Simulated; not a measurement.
# O4Li2IrBa, a composed functional +U: a self-consistent calculation at fixed positions

Program: an electronic-structure code (development build), plane waves with its own PAW datasets. The cell is a stack of two films. It was generated, and needn't be a real material.

## Input

Lengths are in Å, energies in eV and positions fractional. Keys for the starting density, mixing and convergence are left out.

```yaml
crystal:
  lattice:
    - [3.599412, -0.042105, 0.048045]
    - [0.042105, -3.738002, 0.132124]
    - [0.100946, -0.277603, 7.455821]
  atoms:
    - { symbol: O, position: [0.523638, 0.04742, 0.037469] }
    - { symbol: Li, position: [0.599061, 0.620502, 0.171241] }
    - { symbol: Li, position: [0.08438, 0.120426, 0.175392] }
    - { symbol: Ir, position: [0.918579, 0.214739, 0.454331] }
    - { symbol: Ba, position: [0.405911, 0.675236, 0.792193] }
    - { symbol: O, position: [0.3579, 0.148635, 0.473415] }
    - { symbol: O, position: [0.984088, 0.13774, 0.760982] }
    - { symbol: O, position: [0.905042, 0.682126, 0.449753] }
kpoints:
  mp_grid: { grid: [5, 5, 3], shift: [0.5, 0.5, 0.5] }
magnetization:
  spin_polarized: true
scf:
  occupations: { method: methfessel_paxton, width: 0.0345 }
hamiltonian:
  pseudopotentials: { kind: paw }
  xc: { exchange: r2scan, correlation: pbe }
  hubbard:
    projectors: all-electron-ortho-atomic
    sites: [{ species: Ir, l: d, u_eff: 2.78 }]
basis:
  ecutwfc: 500
```

## Result

- Free energy: -20590.3262 eV per cell, -2573.7908 eV per atom (its zero depends on the PAW datasets)
- Energy extrapolated to zero smearing: -20590.3262 eV per cell
- Valence electrons: 57
- k-points at the start of the run: 38
- Spin: collinear
- Total spin moment of the cell: about 2.9 μB

Electrons near each atom are the smooth valence density's integral over a sphere (radii in Å: O 0.95, Li 1.40, Ir 1.40, Ba 1.40). The spheres may overlap, only waves up to 11 Å⁻¹ are summed, and the values aren't ionic charges. The spin moments are the program's own, from other spheres that don't overlap.

| Atom | Electrons | Spin moment, μB |
|---|---|---|
| O 1 | 5.66 | 0.08 |
| Li 2 | 3.14 | 0.00 |
| Li 3 | 3.52 | 0.01 |
| Ir 4 | 17.68 | 0.65 |
| Ba 5 | 7.57 | 0.00 |
| O 6 | 6.12 | 0.36 |
| O 7 | 5.63 | 0.56 |
| O 8 | 5.92 | 0.33 |

Eigenvalues of the Hubbard occupation matrices (spin up; spin down):

- Ir 4 5d: 0.45 0.83 0.96 0.98 0.99; 0.40 0.43 0.61 0.68 0.82

Long-wave Fourier components of the smooth valence density, as its integral over the cell times exp(-iG·r), in electrons:

| h k l | d, Å | Re | Im |
|---|---|---|---|
| 0 0 1 | 7.439 | -15.1 | 0.60 |
| 0 1 0 | 3.730 | 9.67 | -12.1 |
| 0 0 2 | 3.720 | 11.3 | 8.39 |
| 1 0 0 | 3.598 | 7.06 | 3.43 |
| 0 1 1 | 3.435 | -1.61 | 8.70 |
| 1 0 1 | 3.272 | -11.3 | -4.53 |
| 0 1 -1 | 3.242 | 3.68 | 9.18 |
| 1 0 -1 | 3.207 | -18.4 | -2.78 |
| 0 1 2 | 2.734 | 6.80 | -8.64 |
| 1 0 2 | 2.620 | -1.03 | 10.2 |
| 1 1 0 | 2.618 | 0.49 | -9.85 |
| 1 -1 0 | 2.562 | 0.61 | 6.07 |
| 1 0 -2 | 2.554 | 1.78 | -3.08 |
| 0 1 -2 | 2.544 | 1.96 | -5.23 |

This state isn't known to be the ground state.
